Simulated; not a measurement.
# Ba4V2Mo2O12, PBE +U: a self-consistent calculation at fixed positions

Program: an electronic-structure code (development build), plane waves with its own PAW datasets. The cell is a known structure type with other elements put in, at an estimated volume. It was generated, and needn't be a real material.

## Input

Lengths are in Å, energies in eV and positions fractional. Keys for the starting density, mixing and convergence are left out.

```yaml
crystal:
  lattice:
    - [0.0, 4.07003697, 4.07003697]
    - [8.14007394, 0.0, 8.14007394]
    - [4.07003697, 4.07003697, 0.0]
  atoms:
    - { symbol: Ba, position: [0.25, 0.125, 0.25] }
    - { symbol: Ba, position: [0.25, 0.625, 0.25] }
    - { symbol: Ba, position: [0.75, 0.375, 0.75] }
    - { symbol: Ba, position: [0.75, 0.875, 0.75] }
    - { symbol: V, position: [0.5, 0.25, 0.5], spin: 2.0 }
    - { symbol: V, position: [0.5, 0.75, 0.5], spin: -2.0 }
    - { symbol: Mo, position: [0.0, 0.0, 0.0], spin: 2.0 }
    - { symbol: Mo, position: [0.0, 0.5, 0.0], spin: -2.0 }
    - { symbol: O, position: [0.7568, 0.1216, 0.2432] }
    - { symbol: O, position: [0.7568, 0.6216, 0.2432] }
    - { symbol: O, position: [0.2432, 0.3784, 0.2432] }
    - { symbol: O, position: [0.2432, 0.8784, 0.2432] }
    - { symbol: O, position: [0.2432, 0.3784, 0.7568] }
    - { symbol: O, position: [0.2432, 0.8784, 0.7568] }
    - { symbol: O, position: [0.7568, 0.1216, 0.7568] }
    - { symbol: O, position: [0.7568, 0.6216, 0.7568] }
    - { symbol: O, position: [0.2432, 0.1216, 0.7568] }
    - { symbol: O, position: [0.2432, 0.6216, 0.7568] }
    - { symbol: O, position: [0.7568, 0.3784, 0.2432] }
    - { symbol: O, position: [0.7568, 0.8784, 0.2432] }
kpoints:
  mp_grid: { grid: [4, 2, 4], shift: [0.0, 0.0, 0.0] }
magnetization:
  spin_polarized: true
scf:
  occupations: { method: fermi_dirac, width: 0.105 }
hamiltonian:
  pseudopotentials: { kind: paw }
  xc: pbe
  hubbard:
    projectors: all-electron-ortho-atomic
    sites: [{ species: V, l: d, u: 4.43, j: 0.88 }]
basis:
  ecutwfc: 420
```

## Result

- Free energy: -46361.3576 eV per cell, -2318.0679 eV per atom (its zero depends on the PAW datasets)
- Energy extrapolated to zero smearing: -46361.3377 eV per cell
- Valence electrons: 166
- k-points at the start of the run: 8
- Spin: collinear
- Total spin moment of the cell: about 0.0 μB

Electrons near each atom are the smooth valence density's integral over a sphere (radii in Å: Ba 1.40, V 1.40, Mo 1.40, O 0.95). The spheres may overlap, only waves up to 11 Å⁻¹ are summed, and the values aren't ionic charges. The spin moments are the program's own, from other spheres that don't overlap.

| Atom | Electrons | Spin moment, μB |
|---|---|---|
| Ba 1 | 7.41 | 0.00 |
| Ba 2 | 7.41 | 0.00 |
| Ba 3 | 7.41 | 0.00 |
| Ba 4 | 7.41 | 0.00 |
| V 5 | 12.41 | 1.96 |
| V 6 | 12.41 | -1.96 |
| Mo 7 | 13.30 | 0.00 |
| Mo 8 | 13.30 | 0.00 |
| O 9 | 5.70 | -0.02 |
| O 10 | 5.70 | 0.02 |
| O 11 | 5.70 | -0.02 |
| O 12 | 5.70 | 0.02 |
| O 13 | 5.70 | -0.02 |
| O 14 | 5.70 | 0.02 |
| O 15 | 5.70 | -0.02 |
| O 16 | 5.70 | 0.02 |
| O 17 | 5.70 | -0.02 |
| O 18 | 5.70 | 0.02 |
| O 19 | 5.70 | -0.02 |
| O 20 | 5.70 | 0.02 |

Long-wave Fourier components of the smooth valence density, as its integral over the cell times exp(-iG·r), in electrons:

| h k l | d, Å | Re | Im |
|---|---|---|---|
| 0 0 1 | 4.700 | 2.69 | 0.00 |
| 0 2 0 | 4.700 | 2.69 | 0.00 |
| 1 0 0 | 4.700 | 2.69 | 0.00 |
| 1 2 1 | 4.700 | 2.69 | 0.00 |
| 0 2 1 | 4.070 | 38.4 | 0.00 |
| 1 0 1 | 4.070 | 38.4 | 0.00 |
| 1 2 0 | 4.070 | 38.4 | 0.00 |
| 0 2 -1 | 2.878 | 25.7 | 0.00 |
| 1 0 -1 | 2.878 | 25.7 | 0.00 |
| 1 2 2 | 2.878 | 25.7 | 0.00 |
| 1 4 1 | 2.878 | 25.7 | 0.00 |
| 1 -2 0 | 2.878 | 25.7 | 0.00 |
| 2 2 1 | 2.878 | 25.7 | 0.00 |
| 1 2 -1 | 2.454 | -3.06 | 0.00 |

This state isn't known to be the ground state.
